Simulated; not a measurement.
# Co3S2Sn2, PBE with spin-orbit coupling: a self-consistent calculation at fixed positions

Program: an electronic-structure code (development build), plane waves with its own PAW datasets. The cell matches entry 1528948 of the Crystallography Open Database, at 1.039 times its volume per atom.

## Input

Lengths are in Å, energies in eV and positions fractional. Keys for the starting density, mixing and convergence are left out.

```yaml
crystal:
  lattice:
    - [2.7129762, 1.5663394, 4.43179201]
    - [-2.7129762, 1.5663394, 4.43179201]
    - [0.0, -3.13266866, 4.43179201]
  atoms:
    - { symbol: Co, position: [0.0, 0.0, 0.5], spin: 3, spin_axis: [-0.05237, -0.21006, -0.97629] }
    - { symbol: Co, position: [0.5, 0.0, 0.0], spin: 3, spin_axis: [-0.05237, -0.21006, -0.97629] }
    - { symbol: Co, position: [0.0, 0.5, 0.0], spin: 3, spin_axis: [-0.05237, -0.21006, -0.97629] }
    - { symbol: S, position: [0.283, 0.283, 0.283] }
    - { symbol: S, position: [0.717, 0.717, 0.717] }
    - { symbol: Sn, position: [0.5, 0.5, 0.5] }
    - { symbol: Sn, position: [0.0, 0.0, 0.0] }
kpoints:
  mp_grid: { grid: [4, 4, 4], shift: [0.0, 0.0, 0.0] }
magnetization:
  noncollinear: true
  spin_orbit: true
scf:
  occupations: { method: fermi_dirac }
hamiltonian:
  pseudopotentials: { kind: paw_fr }
  xc: pbe
basis:
  ecutwfc: 420
```

## Result

- Free energy: -29238.4323 eV per cell, -4176.9189 eV per atom (its zero depends on the PAW datasets)
- Energy extrapolated to zero smearing: -29238.3618 eV per cell
- Valence electrons: 91
- k-points at the start of the run: 36
- Spin: spinor wavefunctions
- Total spin moment of the cell: about (0.0, -0.2, -0.8) μB

Electrons near each atom are the smooth valence density's integral over a sphere (radii in Å: Co 1.39, S 1.32, Sn 1.40). The spheres may overlap, only waves up to 11 Å⁻¹ are summed, and the values aren't ionic charges. The spin moments are the program's own, under a smooth weight round each atom that overlaps its neighbours', so an atom can show some of a neighbour's spin and they needn't add up to the total.

| Atom | Electrons | Spin moment (x, y, z), μB |
|---|---|---|
| Co 1 | 17.10 | -0.01, -0.07, -0.26 |
| Co 2 | 17.10 | -0.01, -0.05, -0.26 |
| Co 3 | 17.10 | -0.02, -0.05, -0.26 |
| S 4 | 5.53 | 0.00, 0.00, -0.01 |
| S 5 | 5.53 | 0.00, 0.00, -0.01 |
| Sn 6 | 12.26 | 0.00, 0.00, 0.01 |
| Sn 7 | 12.23 | 0.00, 0.00, 0.01 |

Long-wave Fourier components of the smooth valence density, as its integral over the cell times exp(-iG·r), in electrons:

| h k l | d, Å | Re | Im |
|---|---|---|---|
| 1 1 1 | 4.432 | -39.3 | 0.00 |
| 0 1 0 | 4.430 | 13.0 | 0.00 |
| 1 0 0 | 4.430 | 13.0 | 0.00 |
| 0 0 1 | 4.430 | 13.0 | 0.00 |
| 1 1 0 | 3.837 | -1.13 | 0.00 |
| 0 1 1 | 3.837 | -1.13 | 0.00 |
| 1 0 1 | 3.837 | -1.13 | 0.00 |
| 1 2 1 | 2.714 | 5.73 | 0.00 |
| 2 1 1 | 2.714 | 5.73 | 0.00 |
| 1 1 2 | 2.714 | 5.73 | 0.00 |
| 1 -1 0 | 2.713 | 7.06 | 0.00 |
| 0 1 -1 | 2.713 | 7.06 | 0.00 |
| 1 0 -1 | 2.713 | 7.06 | 0.00 |
| 2 2 1 | 2.314 | 8.10 | 0.00 |

This state isn't known to be the ground state.
